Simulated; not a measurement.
# ZrGa2, PBE: a self-consistent calculation at fixed positions

Program: an electronic-structure code (development build), plane waves with its own PAW datasets. The cell is a known structure type with other elements put in, at an estimated volume. It was generated, and needn't be a real material.

## Input

Lengths are in Å, energies in eV and positions fractional. Keys for the starting density, mixing and convergence are left out.

```yaml
crystal:
  lattice:
    - [3.979407, 0.0, 0.0]
    - [-1.989703, 3.44627, 0.0]
    - [0.0, 0.0, 3.930545]
  atoms:
    - { symbol: Zr, position: [0.0, 0.0, 0.0] }
    - { symbol: Ga, position: [0.3333, 0.6667, 0.5] }
    - { symbol: Ga, position: [0.6666, 0.3333, 0.5] }
kpoints:
  mp_grid: { grid: [5, 5, 5], shift: [0.0, 0.0, 0.5] }
magnetization:
  spin_polarized: false
scf:
  occupations: { method: cold, width: 0.0118 }
  lower_state_search: "off"
hamiltonian:
  pseudopotentials: { kind: paw }
  xc: pbe
basis:
  ecutwfc: 420
```

## Result

- Free energy: -11751.0933 eV per cell, -3917.0311 eV per atom (its zero depends on the PAW datasets)
- Energy extrapolated to zero smearing: -11751.0933 eV per cell
- Valence electrons: 38
- k-points at the start of the run: 27
- Spin: not polarised

Electrons near each atom are the smooth valence density's integral over a sphere (radii in Å: Zr 1.40, Ga 1.40). The spheres may overlap, only waves up to 11 Å⁻¹ are summed, and the values aren't ionic charges.

| Atom | Electrons |
|---|---|
| Zr 1 | 9.91 |
| Ga 2 | 12.49 |
| Ga 3 | 12.49 |

Long-wave Fourier components of the smooth valence density, as the integral over the cell of the density times exp(-iG·r), in electrons:

| h k l | d, Å | Re | Im |
|---|---|---|---|
| 0 0 1 | 3.930 | -13.0 | 0.00 |
| 0 1 0 | 3.446 | -2.98 | 0.00 |
| 1 -1 0 | 3.446 | -2.99 | 0.00 |
| 1 0 0 | 3.446 | -2.99 | 0.00 |
| 0 1 1 | 2.591 | 13.1 | 0.00 |
| 0 1 -1 | 2.591 | 13.1 | 0.00 |
| 1 0 1 | 2.591 | 13.1 | 0.00 |
| 1 0 -1 | 2.591 | 13.1 | 0.00 |
| 1 -1 1 | 2.591 | 13.1 | 0.00 |
| 1 -1 -1 | 2.591 | 13.1 | 0.00 |
| 1 1 0 | 1.990 | 16.8 | 0.00 |
| 1 -2 0 | 1.990 | 16.8 | 0.00 |
| 2 -1 0 | 1.990 | 16.8 | 0.01 |
| 0 0 2 | 1.965 | 16.7 | 0.00 |

This state isn't known to be the ground state.
